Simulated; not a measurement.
# O8TeSe2, a composed functional: a self-consistent calculation at fixed positions

Program: an electronic-structure code (development build), plane waves with its own PAW datasets. The cell is a crystal's, with a point defect. It was generated, and needn't be a real material.

## Input

Lengths are in Å, energies in eV and positions fractional. Keys for the starting density, mixing and convergence are left out.

```yaml
crystal:
  lattice:
    - [4.197733, -0.008678, -0.007583]
    - [-0.093372, 6.493463, -0.005341]
    - [-2.058717, -3.252356, 6.036506]
  atoms:
    - { symbol: O, position: [0.364165, 0.788029, 0.209939] }
    - { symbol: Te, position: [0.355283, 0.118802, 0.22118] }
    - { symbol: O, position: [0.82754, 0.252687, 0.490555] }
    - { symbol: O, position: [0.687787, 0.051592, 0.094832] }
    - { symbol: O, position: [0.36008, 0.420153, 0.220499] }
    - { symbol: O, position: [0.83102, 0.751048, 0.50295] }
    - { symbol: Se, position: [0.882377, 0.379889, 0.763126] }
    - { symbol: O, position: [0.098141, 0.961115, 0.907961] }
    - { symbol: O, position: [0.642972, 0.581615, 0.786944] }
    - { symbol: O, position: [0.626527, 0.198159, 0.770699] }
    - { symbol: Se, position: [0.619443, 0.615034, 0.24308] }
kpoints:
  mp_grid: { grid: [5, 3, 3], shift: [0.5, 0.5, 0.5] }
magnetization:
  spin_polarized: false
scf:
  occupations: { method: fermi_dirac, width: 0.0258 }
  lower_state_search: "off"
hamiltonian:
  pseudopotentials: { kind: paw }
  xc: { exchange: slater, correlation: lda }
basis:
  ecutwfc: 420
```

## Result

- Free energy: -22015.3770 eV per cell, -2001.3979 eV per atom (its zero depends on the PAW datasets)
- Energy extrapolated to zero smearing: -22015.3602 eV per cell
- Valence electrons: 96
- k-points at the start of the run: 23
- Spin: not polarised

Electrons near each atom are the smooth valence density's integral over a sphere (radii in Å: O 0.95, Te 1.40, Se 1.40). The spheres may overlap, only waves up to 11 Å⁻¹ are summed, and the values aren't ionic charges.

| Atom | Electrons |
|---|---|
| O 1 | 5.85 |
| Te 2 | 14.74 |
| O 3 | 5.73 |
| O 4 | 5.56 |
| O 5 | 5.98 |
| O 6 | 5.69 |
| Se 7 | 17.37 |
| O 8 | 5.36 |
| O 9 | 5.62 |
| O 10 | 5.67 |
| Se 11 | 17.95 |

Long-wave Fourier components of the smooth valence density, as its integral over the cell times exp(-iG·r), in electrons:

| h k l | d, Å | Re | Im |
|---|---|---|---|
| 0 0 1 | 6.030 | 6.70 | -13.2 |
| 0 1 -1 | 5.723 | -4.88 | 7.00 |
| 0 1 0 | 5.711 | -6.77 | -9.35 |
| 1 0 -1 | 3.968 | 12.5 | -35.9 |
| 1 0 0 | 3.960 | -12.9 | 18.3 |
| 1 -1 0 | 3.552 | 1.01 | -10.5 |
| 1 1 -1 | 3.499 | -0.14 | -9.47 |
| 0 1 -2 | 3.422 | 18.9 | 10.7 |
| 0 1 1 | 3.414 | 17.6 | -7.79 |
| 0 2 -1 | 3.247 | 37.1 | -1.16 |
| 1 -1 -1 | 3.062 | -1.37 | 17.6 |
| 1 -1 1 | 3.059 | 1.35 | -20.2 |
| 1 1 -2 | 3.031 | -2.60 | 15.8 |
| 1 1 0 | 3.021 | 0.93 | -19.5 |

This state isn't known to be the ground state.
